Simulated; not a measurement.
# Ho3Fe3Ge3, PBE: a self-consistent calculation at fixed positions

Program: an electronic-structure code (development build), plane waves with its own PAW datasets. The cell is a known structure type with other elements put in, then strained and with its atoms displaced. It was generated, and needn't be a real material.

## Input

Lengths are in Å, energies in eV and positions fractional. Keys for the starting density, mixing and convergence are left out.

```yaml
crystal:
  lattice:
    - [6.8533, -0.082208, -0.07682]
    - [-3.497845, 6.041026, 0.058812]
    - [-0.045384, 0.013918, 4.110951]
  atoms:
    - { symbol: Ho, position: [0.603667, 0.022585, 0.013369] }
    - { symbol: Ho, position: [0.413808, 0.393638, 0.009809] }
    - { symbol: Ho, position: [0.008756, 0.576076, 0.994166] }
    - { symbol: Fe, position: [0.335035, 0.649079, 0.522513] }
    - { symbol: Fe, position: [0.706914, 0.342473, 0.491647] }
    - { symbol: Fe, position: [0.971313, 0.999315, 0.976539] }
    - { symbol: Ge, position: [0.222816, 0.989112, 0.524432] }
    - { symbol: Ge, position: [0.725169, 0.732824, 0.483795] }
    - { symbol: Ge, position: [0.991344, 0.249929, 0.50953] }
kpoints:
  mp_grid: { grid: [3, 3, 5], shift: [0.0, 0.0, 0.5] }
magnetization:
  spin_polarized: false
scf:
  occupations: { method: fermi_dirac }
  lower_state_search: "off"
hamiltonian:
  pseudopotentials: { kind: paw }
  xc: pbe
basis:
  ecutwfc: 420
```

## Result

- Free energy: -60278.8557 eV per cell, -6697.6506 eV per atom (its zero depends on the PAW datasets)
- Energy extrapolated to zero smearing: -60277.8247 eV per cell
- Valence electrons: 153
- k-points at the start of the run: 23
- Spin: not polarised

Electrons near each atom are the smooth valence density's integral over a sphere (radii in Å: Ho 1.40, Fe 1.40, Ge 1.40). The spheres may overlap, only waves up to 11 Å⁻¹ are summed, and the values aren't ionic charges.

| Atom | Electrons |
|---|---|
| Ho 1 | 19.08 |
| Ho 2 | 19.04 |
| Ho 3 | 19.06 |
| Fe 4 | 15.64 |
| Fe 5 | 15.75 |
| Fe 6 | 15.69 |
| Ge 7 | 12.81 |
| Ge 8 | 12.97 |
| Ge 9 | 13.11 |

Long-wave Fourier components of the smooth valence density, as its integral over the cell times exp(-iG·r), in electrons:

| h k l | d, Å | Re | Im |
|---|---|---|---|
| 1 -1 0 | 6.011 | -2.44 | 4.79 |
| 0 1 0 | 5.998 | -3.50 | -5.16 |
| 1 0 0 | 5.889 | 3.71 | 5.50 |
| 0 0 1 | 4.110 | 1.71 | 2.62 |
| 1 -2 0 | 3.490 | 10.8 | 3.74 |
| 1 -1 -1 | 3.429 | 3.12 | -1.51 |
| 2 -1 0 | 3.425 | 0.14 | -9.85 |
| 1 1 0 | 3.418 | 11.2 | 8.35 |
| 0 1 1 | 3.401 | 5.60 | -2.64 |
| 1 0 -1 | 3.396 | -3.24 | -3.75 |
| 0 1 -1 | 3.381 | 8.33 | -6.32 |
| 1 -1 1 | 3.358 | 1.75 | -0.89 |
| 1 0 1 | 3.346 | 6.09 | 5.07 |
| 2 -2 0 | 3.005 | 21.1 | 0.23 |

This state isn't known to be the ground state.
